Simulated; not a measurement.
# Na4Cl8Ag2, revPBE: a self-consistent calculation at fixed positions

Program: an electronic-structure code (development build), plane waves with its own PAW datasets. The cell is a known structure type with other elements put in, at an estimated volume, with no exact symmetry. It was generated, and needn't be a real material.

## Input

Lengths are in Å, energies in eV and positions fractional. Keys for the starting density, mixing and convergence are left out.

```yaml
crystal:
  lattice:
    - [4.05033682, 0.01618262, 0.03907582]
    - [0.04759808, 11.32666159, 0.04786366]
    - [-0.2387822, 0.02749297, 6.94729469]
  atoms:
    - { symbol: Na, position: [0.517554, 0.171118, 0.39697] }
    - { symbol: Na, position: [0.475134, 0.681538, 0.121487] }
    - { symbol: Na, position: [0.496789, 0.826528, 0.602977] }
    - { symbol: Na, position: [0.533273, 0.30826, 0.897837] }
    - { symbol: Cl, position: [0.023737, 0.18856, 0.125241] }
    - { symbol: Cl, position: [0.961297, 0.686646, 0.382921] }
    - { symbol: Cl, position: [0.971469, 0.799604, 0.869091] }
    - { symbol: Cl, position: [0.969433, 0.312637, 0.597691] }
    - { symbol: Ag, position: [0.018659, 0.998851, 0.986512] }
    - { symbol: Ag, position: [0.012297, 0.503261, 0.493976] }
    - { symbol: Cl, position: [0.471698, 0.952442, 0.252842] }
    - { symbol: Cl, position: [0.589414, 0.433978, 0.250737] }
    - { symbol: Cl, position: [0.548403, 0.050966, 0.768083] }
    - { symbol: Cl, position: [0.452671, 0.538636, 0.74435] }
kpoints:
  mp_grid: { grid: [5, 2, 3], shift: [0.5, 0.5, 0.0] }
magnetization:
  spin_polarized: true
scf:
  occupations: { method: fermi_dirac }
hamiltonian:
  pseudopotentials: { kind: paw }
  xc: revpbe
basis:
  ecutwfc: 420
```

## Result

- Free energy: -29818.9487 eV per cell, -2129.9249 eV per atom (its zero depends on the PAW datasets)
- Energy extrapolated to zero smearing: -29818.8496 eV per cell
- Valence electrons: 130
- k-points at the start of the run: 15
- Spin: collinear
- Total spin moment of the cell: about 0.1 μB

Electrons near each atom are the smooth valence density's integral over a sphere (radii in Å: Na 1.40, Cl 1.28, Ag 1.40). The spheres may overlap, only waves up to 11 Å⁻¹ are summed, and the values aren't ionic charges. The spin moments are the program's own, from other spheres that don't overlap.

| Atom | Electrons | Spin moment, μB |
|---|---|---|
| Na 1 | 8.25 | 0.00 |
| Na 2 | 8.20 | 0.00 |
| Na 3 | 8.23 | 0.00 |
| Na 4 | 8.21 | 0.00 |
| Cl 5 | 6.28 | 0.06 |
| Cl 6 | 6.36 | -0.04 |
| Cl 7 | 6.27 | 0.05 |
| Cl 8 | 6.31 | -0.05 |
| Ag 9 | 18.04 | 0.19 |
| Ag 10 | 18.21 | -0.16 |
| Cl 11 | 6.23 | 0.06 |
| Cl 12 | 6.21 | -0.06 |
| Cl 13 | 6.25 | 0.06 |
| Cl 14 | 6.21 | -0.06 |

Long-wave Fourier components of the smooth valence density, as its integral over the cell times exp(-iG·r), in electrons:

| h k l | d, Å | Re | Im |
|---|---|---|---|
| 0 1 0 | 11.326 | 0.97 | -0.73 |
| 0 0 1 | 6.949 | -1.32 | -0.45 |
| 0 1 1 | 5.945 | 29.5 | 1.24 |
| 0 1 -1 | 5.902 | 30.4 | -3.01 |
| 0 2 0 | 5.663 | 14.8 | -0.57 |
| 0 2 1 | 4.408 | -12.5 | 1.20 |
| 0 2 -1 | 4.372 | 10.7 | -1.63 |
| 1 0 0 | 4.049 | 1.27 | 2.18 |
| 1 1 0 | 3.823 | 1.34 | -0.47 |
| 1 -1 0 | 3.803 | -5.98 | -2.55 |
| 0 3 0 | 3.775 | 0.25 | -0.10 |
| 1 0 -1 | 3.537 | 0.04 | -2.57 |
| 0 0 2 | 3.474 | 18.0 | 4.18 |
| 1 0 1 | 3.462 | -0.49 | -1.08 |

This state isn't known to be the ground state.
